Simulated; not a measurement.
# Cd2Ba4, a composed functional: a self-consistent calculation at fixed positions

Program: an electronic-structure code (development build), plane waves with its own PAW datasets. The cell is strained, with displaced atoms. It was generated, and needn't be a real material.

## Input

Lengths are in Å, energies in eV and positions fractional. Keys for the starting density, mixing and convergence are left out.

```yaml
crystal:
  lattice:
    - [-2.237608, 1.990037, 7.480239]
    - [4.236631, -0.048023, -0.053558]
    - [-0.096046, 8.142225, -0.078167]
  atoms:
    - { symbol: Cd, position: [0.971961, 0.917651, 0.012667] }
    - { symbol: Cd, position: [0.051978, 0.064927, 0.476643] }
    - { symbol: Ba, position: [0.759231, 0.390716, 0.309559] }
    - { symbol: Ba, position: [0.712349, 0.301918, 0.842693] }
    - { symbol: Ba, position: [0.300588, 0.657611, 0.136987] }
    - { symbol: Ba, position: [0.29365, 0.622635, 0.649509] }
kpoints:
  mp_grid: { grid: [3, 5, 3], shift: [0.0, 0.5, 0.5] }
magnetization:
  spin_polarized: false
scf:
  occupations: { method: fermi_dirac }
  lower_state_search: "off"
hamiltonian:
  pseudopotentials: { kind: paw }
  xc: { exchange: r2scan, correlation: pbe }
basis:
  ecutwfc: 500
```

## Result

- Free energy: -40391.4109 eV per cell, -6731.9018 eV per atom (its zero depends on the PAW datasets)
- Energy extrapolated to zero smearing: -40391.3149 eV per cell
- Valence electrons: 80
- k-points at the start of the run: 23
- Spin: not polarised

Electrons near each atom are the smooth valence density's integral over a sphere (radii in Å: Cd 1.40, Ba 1.40). The spheres may overlap, only waves up to 11 Å⁻¹ are summed, and the values aren't ionic charges.

| Atom | Electrons |
|---|---|
| Cd 1 | 18.75 |
| Cd 2 | 18.72 |
| Ba 3 | 7.38 |
| Ba 4 | 7.37 |
| Ba 5 | 7.37 |
| Ba 6 | 7.37 |

Long-wave Fourier components of the smooth valence density, as its integral over the cell times exp(-iG·r), in electrons:

| h k l | d, Å | Re | Im |
|---|---|---|---|
| 0 0 1 | 7.892 | 2.20 | -4.65 |
| 1 0 0 | 7.470 | 30.0 | -2.25 |
| 1 0 1 | 6.244 | 0.07 | 4.19 |
| 1 0 -1 | 4.862 | -0.95 | 14.3 |
| 1 -1 0 | 4.102 | 17.3 | -2.01 |
| 0 1 0 | 4.047 | 16.2 | 1.30 |
| 0 0 2 | 3.946 | 22.5 | 0.32 |
| 1 0 2 | 3.908 | 15.3 | -1.71 |
| 1 -1 1 | 3.770 | -4.22 | -9.81 |
| 2 0 1 | 3.751 | 3.05 | 11.0 |
| 2 0 0 | 3.735 | 9.73 | -0.34 |
| 0 1 1 | 3.678 | 1.09 | 11.1 |
| 0 1 -1 | 3.529 | -0.78 | 14.4 |
| 1 -1 -1 | 3.522 | -0.39 | -3.01 |

This state isn't known to be the ground state.
